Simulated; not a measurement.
# NiSe, r2SCAN: a self-consistent calculation at fixed positions

Program: an electronic-structure code (development build), plane waves with its own PAW datasets. The cell is a known structure type with other elements put in, at an estimated volume. It was generated, and needn't be a real material.

## Input

Lengths are in Å, energies in eV and positions fractional. Keys for the starting density, mixing and convergence are left out.

```yaml
crystal:
  lattice:
    - [0.0, 2.60857707, 2.60857707]
    - [2.60857707, 0.0, 2.60857707]
    - [2.60857707, 2.60857707, 0.0]
  atoms:
    - { symbol: Ni, position: [0.0, 0.0, 0.0], spin: 2.0 }
    - { symbol: Se, position: [0.5, 0.5, 0.5] }
kpoints:
  mp_grid: { grid: [6, 6, 6], shift: [0.0, 0.0, 0.0] }
magnetization:
  spin_polarized: true
scf:
  occupations: { method: gaussian, width: 0.0378 }
hamiltonian:
  pseudopotentials: { kind: paw }
  xc: r2scan
basis:
  ecutwfc: 500
```

## Result

- Free energy: -11323.7011 eV per cell, -5661.8506 eV per atom (its zero depends on the PAW datasets)
- Energy extrapolated to zero smearing: -11323.7006 eV per cell
- Valence electrons: 34
- k-points at the start of the run: 16
- Spin: collinear
- Total spin moment of the cell: about 1.4 μB

Electrons near each atom are the smooth valence density's integral over a sphere (radii in Å: Ni 1.38, Se 1.40). The spheres may overlap, only waves up to 11 Å⁻¹ are summed, and the values aren't ionic charges. The spin moments are the program's own, from other spheres that don't overlap.

| Atom | Electrons | Spin moment, μB |
|---|---|---|
| Ni 1 | 17.21 | 1.24 |
| Se 2 | 15.05 | 0.13 |

Long-wave Fourier components of the smooth valence density, as the integral over the cell of the density times exp(-iG·r), in electrons:

| h k l | d, Å | Re | Im |
|---|---|---|---|
| 0 0 1 | 3.012 | 2.64 | 0.00 |
| 0 1 0 | 3.012 | 2.64 | 0.00 |
| 1 0 0 | 3.012 | 2.64 | 0.00 |
| 1 1 1 | 3.012 | 2.64 | 0.00 |
| 0 1 1 | 2.609 | 22.4 | 0.00 |
| 1 0 1 | 2.609 | 22.4 | 0.00 |
| 1 1 0 | 2.609 | 22.4 | 0.00 |
| 0 1 -1 | 1.845 | 17.0 | 0.00 |
| 1 0 -1 | 1.845 | 17.0 | 0.00 |
| 1 1 2 | 1.845 | 17.0 | 0.00 |
| 1 2 1 | 1.845 | 17.0 | 0.00 |
| 1 -1 0 | 1.845 | 17.0 | 0.00 |
| 2 1 1 | 1.845 | 17.0 | 0.00 |
| 0 1 2 | 1.573 | 2.41 | 0.00 |

This state isn't known to be the ground state.
